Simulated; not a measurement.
# Bi2Cl4Cu2Se2, PBE: a self-consistent calculation at fixed positions

Program: an electronic-structure code (development build), plane waves with its own PAW datasets. The cell is a known structure type with other elements put in, at an estimated volume. It was generated, and needn't be a real material.

## Input

Lengths are in Å, energies in eV and positions fractional. Keys for the starting density, mixing and convergence are left out.

```yaml
crystal:
  lattice:
    - [3.972112, 0.0, 0.0]
    - [1.986056, -6.398012, 0.0]
    - [0.0, 0.0, -8.60374]
  atoms:
    - { symbol: Bi, position: [0.2997, 0.4006, 0.75] }
    - { symbol: Bi, position: [0.7003, 0.5994, 0.25] }
    - { symbol: Cl, position: [0.35239, 0.29522, 0.43825] }
    - { symbol: Cl, position: [0.64761, 0.70478, 0.93825] }
    - { symbol: Cl, position: [0.64761, 0.70478, 0.56175] }
    - { symbol: Cl, position: [0.35239, 0.29522, 0.06175] }
    - { symbol: Cu, position: [0.0, 0.0, 0.5] }
    - { symbol: Cu, position: [0.0, 0.0, 0.0] }
    - { symbol: Se, position: [0.93727, 0.12546, 0.75] }
    - { symbol: Se, position: [0.06273, 0.87454, 0.25] }
kpoints:
  mp_grid: { grid: [5, 3, 2], shift: [0.0, 0.0, 0.5] }
magnetization:
  spin_polarized: false
scf:
  occupations: { method: fermi_dirac }
  lower_state_search: "off"
hamiltonian:
  pseudopotentials: { kind: paw }
  xc: pbe
basis:
  ecutwfc: 420
```

## Result

- Free energy: -53304.5412 eV per cell, -5330.4541 eV per atom (its zero depends on the PAW datasets)
- Energy extrapolated to zero smearing: -53304.5399 eV per cell
- Valence electrons: 128
- k-points at the start of the run: 8
- Spin: not polarised

Electrons near each atom are the smooth valence density's integral over a sphere (radii in Å: Bi 1.40, Cl 1.28, Cu 1.40, Se 1.40). The spheres may overlap, only waves up to 11 Å⁻¹ are summed, and the values aren't ionic charges.

| Atom | Electrons |
|---|---|
| Bi 1 | 12.68 |
| Bi 2 | 12.68 |
| Cl 3 | 6.19 |
| Cl 4 | 6.19 |
| Cl 5 | 6.19 |
| Cl 6 | 6.19 |
| Cu 7 | 18.49 |
| Cu 8 | 18.49 |
| Se 9 | 15.25 |
| Se 10 | 15.25 |

Long-wave Fourier components of the smooth valence density, as the integral over the cell of the density times exp(-iG·r), in electrons:

| h k l | d, Å | Re | Im |
|---|---|---|---|
| 0 1 0 | 6.398 | 28.8 | 0.00 |
| 0 1 1 | 5.134 | 24.9 | 0.00 |
| 0 1 -1 | 5.134 | -24.9 | 0.00 |
| 0 0 2 | 4.302 | 0.42 | 0.00 |
| 1 0 0 | 3.793 | 37.9 | 0.00 |
| 1 1 0 | 3.793 | 37.9 | 0.00 |
| 0 1 2 | 3.570 | 25.7 | 0.00 |
| 0 1 -2 | 3.570 | 25.7 | 0.00 |
| 1 0 1 | 3.471 | 2.87 | 0.00 |
| 1 0 -1 | 3.471 | -2.87 | 0.00 |
| 1 1 1 | 3.471 | -2.87 | 0.00 |
| 1 1 -1 | 3.471 | 2.87 | 0.00 |
| 0 2 0 | 3.199 | 22.2 | 0.00 |
| 0 2 1 | 2.998 | 9.81 | 0.00 |

This state isn't known to be the ground state.
